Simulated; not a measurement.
# Ho8Au4, a composed functional +U: a self-consistent calculation at fixed positions

Program: an electronic-structure code (development build), plane waves with its own PAW datasets. The cell is strained, with displaced atoms. It was generated, and needn't be a real material.

## Input

Lengths are in Å, energies in eV and positions fractional. Keys for the starting density, mixing and convergence are left out.

```yaml
crystal:
  lattice:
    - [7.184529, -0.015019, 0.050909]
    - [-0.010459, 4.964044, -0.021081]
    - [0.064122, -0.038127, 8.966345]
  atoms:
    - { symbol: Ho, position: [0.479988, 0.235777, 0.798524] }
    - { symbol: Ho, position: [0.033184, 0.740185, 0.323438] }
    - { symbol: Ho, position: [0.012591, 0.233597, 0.673572] }
    - { symbol: Ho, position: [0.520873, 0.739942, 0.17451] }
    - { symbol: Ho, position: [0.841139, 0.250418, 0.059569] }
    - { symbol: Ho, position: [0.650658, 0.760362, 0.556601] }
    - { symbol: Ho, position: [0.333586, 0.238222, 0.440581] }
    - { symbol: Ho, position: [0.157347, 0.776313, 0.942811] }
    - { symbol: Au, position: [0.256911, 0.258898, 0.092886] }
    - { symbol: Au, position: [0.255517, 0.763595, 0.621457] }
    - { symbol: Au, position: [0.75385, 0.217863, 0.375388] }
    - { symbol: Au, position: [0.765362, 0.744183, 0.897052] }
kpoints:
  mp_grid: { grid: [3, 4, 2], shift: [0.5, 0.5, 0.5] }
magnetization:
  spin_polarized: false
scf:
  occupations: { method: fermi_dirac, width: 0.042 }
hamiltonian:
  pseudopotentials: { kind: paw }
  xc:
    exchange: { pbe: { weight: 1.0, kappa: 0.85, mu: 0.1872 } }
    correlation: lda
  hubbard:
    projectors: all-electron-ortho-atomic
    sites: [{ species: Ho, l: f, u_eff: 3.47 }]
basis:
  ecutwfc: 420
```

## Result

- Free energy: -143596.2000 eV per cell, -11966.3500 eV per atom (its zero depends on the PAW datasets)
- Energy extrapolated to zero smearing: -143596.0371 eV per cell
- Valence electrons: 244
- k-points at the start of the run: 12
- Spin: not polarised

Electrons near each atom are the smooth valence density's integral over a sphere (radii in Å: Ho 1.40, Au 1.40). The spheres may overlap, only waves up to 11 Å⁻¹ are summed, and the values aren't ionic charges.

| Atom | Electrons |
|---|---|
| Ho 1 | 18.95 |
| Ho 2 | 18.94 |
| Ho 3 | 18.97 |
| Ho 4 | 18.94 |
| Ho 5 | 19.05 |
| Ho 6 | 19.03 |
| Ho 7 | 19.06 |
| Ho 8 | 19.08 |
| Au 9 | 17.96 |
| Au 10 | 18.02 |
| Au 11 | 17.94 |
| Au 12 | 17.96 |

Eigenvalues of the Hubbard occupation matrices (for one spin):

- Ho 1 4f: 0.01 0.38 0.99 0.99 1.00 1.00 1.00
- Ho 2 4f: 0.00 0.38 0.99 0.99 1.00 1.00 1.00
- Ho 3 4f: 0.01 0.38 0.99 0.99 1.00 1.00 1.00
- Ho 4 4f: 0.00 0.38 0.99 0.99 1.00 1.00 1.00
- Ho 5 4f: 0.01 0.36 0.99 0.99 1.00 1.00 1.00
- Ho 6 4f: 0.01 0.38 0.99 0.99 1.00 1.00 1.00
- Ho 7 4f: 0.01 0.38 0.99 0.99 0.99 1.00 1.00
- Ho 8 4f: 0.01 0.36 0.99 0.99 1.00 1.00 1.00

Long-wave Fourier components of the smooth valence density, as its integral over the cell times exp(-iG·r), in electrons:

| h k l | d, Å | Re | Im |
|---|---|---|---|
| 0 0 1 | 8.965 | 0.61 | 1.17 |
| 1 0 0 | 7.184 | 0.70 | -6.37 |
| 1 0 1 | 5.646 | 14.2 | 2.34 |
| 1 0 -1 | 5.568 | 1.52 | 3.92 |
| 0 1 0 | 4.964 | 9.53 | 0.11 |
| 0 0 2 | 4.483 | 17.6 | -3.66 |
| 0 1 -1 | 4.358 | -2.45 | -2.84 |
| 0 1 1 | 4.327 | -5.99 | 6.27 |
| 1 -1 0 | 4.092 | 2.94 | -0.30 |
| 1 1 0 | 4.076 | -1.95 | -1.13 |
| 1 0 2 | 3.828 | -11.4 | 6.68 |
| 1 0 -2 | 3.779 | 18.6 | -6.04 |
| 1 -1 1 | 3.744 | 3.80 | 0.64 |
| 1 1 1 | 3.712 | 8.23 | -5.47 |

This state isn't known to be the ground state.
